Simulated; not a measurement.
# Cr4Sb2C4, a composed functional: a self-consistent calculation at fixed positions

Program: an electronic-structure code (development build), plane waves with its own PAW datasets. The cell is a known structure type with other elements put in, at an estimated volume. It was generated, and needn't be a real material.

## Input

Lengths are in Å, energies in eV and positions fractional. Keys for the starting density, mixing and convergence are left out.

```yaml
crystal:
  lattice:
    - [3.108151, 0.0, 0.0]
    - [1.554075, -5.055373, 0.0]
    - [0.0, 0.0, -7.622266]
  atoms:
    - { symbol: Cr, position: [0.142, 0.716, 0.931] }
    - { symbol: Cr, position: [0.858, 0.284, 0.431] }
    - { symbol: Cr, position: [0.858, 0.284, 0.069] }
    - { symbol: Cr, position: [0.142, 0.716, 0.569] }
    - { symbol: Sb, position: [0.406, 0.188, 0.75] }
    - { symbol: Sb, position: [0.594, 0.812, 0.25] }
    - { symbol: C, position: [0.755, 0.49, 0.75] }
    - { symbol: C, position: [0.245, 0.51, 0.25] }
    - { symbol: C, position: [0.5, 0.0, 0.0] }
    - { symbol: C, position: [0.5, 0.0, 0.5] }
kpoints:
  mp_grid: { grid: [6, 4, 3], shift: [0.5, 0.5, 0.5] }
magnetization:
  spin_polarized: false
scf:
  occupations: { method: gaussian, width: 0.0776 }
  lower_state_search: "off"
hamiltonian:
  pseudopotentials: { kind: paw }
  xc: { exchange: r2scan, correlation: pbe }
basis:
  ecutwfc: 500
```

## Result

- Free energy: -27519.4344 eV per cell, -2751.9434 eV per atom (its zero depends on the PAW datasets)
- Energy extrapolated to zero smearing: -27519.4165 eV per cell
- Valence electrons: 102
- k-points at the start of the run: 24
- Spin: not polarised

Electrons near each atom are the smooth valence density's integral over a sphere (radii in Å: Cr 1.40, Sb 1.40, C 1.06). The spheres may overlap, only waves up to 11 Å⁻¹ are summed, and the values aren't ionic charges.

| Atom | Electrons |
|---|---|
| Cr 1 | 13.42 |
| Cr 2 | 13.42 |
| Cr 3 | 13.42 |
| Cr 4 | 13.42 |
| Sb 5 | 13.53 |
| Sb 6 | 13.53 |
| C 7 | 3.75 |
| C 8 | 3.75 |
| C 9 | 3.97 |
| C 10 | 3.97 |

Long-wave Fourier components of the smooth valence density, as its integral over the cell times exp(-iG·r), in electrons:

| h k l | d, Å | Re | Im |
|---|---|---|---|
| 0 1 0 | 5.055 | -0.92 | 0.00 |
| 0 1 1 | 4.213 | 2.28 | 0.00 |
| 0 1 -1 | 4.213 | -2.28 | 0.00 |
| 0 0 2 | 3.811 | 6.87 | 0.00 |
| 0 1 2 | 3.043 | -2.40 | 0.00 |
| 0 1 -2 | 3.043 | -2.40 | 0.00 |
| 1 0 0 | 2.971 | 4.27 | 0.00 |
| 1 1 0 | 2.971 | 4.28 | 0.00 |
| 1 0 1 | 2.768 | 16.4 | 0.00 |
| 1 0 -1 | 2.768 | -16.4 | 0.00 |
| 1 1 1 | 2.768 | -16.4 | 0.00 |
| 1 1 -1 | 2.768 | 16.4 | 0.00 |
| 0 2 0 | 2.528 | -33.2 | 0.00 |
| 0 2 1 | 2.399 | 15.0 | 0.00 |

This state isn't known to be the ground state.
